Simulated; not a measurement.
# PClBa2, PBE: a self-consistent calculation at fixed positions

Program: an electronic-structure code (development build), plane waves with its own PAW datasets. The cell is strained, with displaced atoms. It was generated, and needn't be a real material.

## Input

Lengths are in Å, energies in eV and positions fractional. Keys for the starting density, mixing and convergence are left out.

```yaml
crystal:
  lattice:
    - [2.433801, 4.025302, 0.046089]
    - [-2.373337, 3.990393, -0.040031]
    - [-2.252716, 1.324209, 7.509959]
  atoms:
    - { symbol: P, position: [0.474692, 0.948108, 0.486549] }
    - { symbol: Cl, position: [0.987189, 0.005179, 0.982873] }
    - { symbol: Ba, position: [0.223171, 0.541372, 0.738713] }
    - { symbol: Ba, position: [0.761649, 0.497626, 0.245152] }
kpoints:
  mp_grid: { grid: [5, 5, 3], shift: [0.5, 0.0, 0.5] }
magnetization:
  spin_polarized: false
scf:
  occupations: { method: fermi_dirac }
  lower_state_search: "off"
hamiltonian:
  pseudopotentials: { kind: paw }
  xc: pbe
basis:
  ecutwfc: 420
```

## Result

- Free energy: -13740.6821 eV per cell, -3435.1705 eV per atom (its zero depends on the PAW datasets)
- Energy extrapolated to zero smearing: -13740.6813 eV per cell
- Valence electrons: 32
- k-points at the start of the run: 38
- Spin: not polarised

Electrons near each atom are the smooth valence density's integral over a sphere (radii in Å: P 1.39, Cl 1.28, Ba 1.40). The spheres may overlap, only waves up to 11 Å⁻¹ are summed, and the values aren't ionic charges.

| Atom | Electrons |
|---|---|
| P 1 | 4.35 |
| Cl 2 | 6.23 |
| Ba 3 | 7.36 |
| Ba 4 | 7.35 |

Long-wave Fourier components of the smooth valence density, as its integral over the cell times exp(-iG·r), in electrons:

| h k l | d, Å | Re | Im |
|---|---|---|---|
| 0 0 1 | 7.548 | 1.28 | 0.27 |
| 1 0 0 | 4.103 | 3.12 | -0.06 |
| 0 1 1 | 4.008 | 0.82 | -0.81 |
| 1 1 0 | 3.945 | 2.30 | -1.21 |
| 0 1 0 | 3.888 | -2.35 | 2.01 |
| 1 0 -1 | 3.855 | -2.29 | 0.11 |
| 1 1 1 | 3.779 | -2.79 | 2.48 |
| 0 0 2 | 3.774 | -2.44 | 0.47 |
| 1 0 1 | 3.398 | 14.7 | 2.19 |
| 0 1 2 | 3.270 | 13.7 | 1.64 |
| 1 1 -1 | 3.269 | 13.8 | -0.33 |
| 0 1 -1 | 3.084 | 2.88 | -1.15 |
| 1 0 -2 | 3.011 | 1.13 | -0.44 |
| 1 1 2 | 3.003 | 2.11 | -0.15 |

This state isn't known to be the ground state.
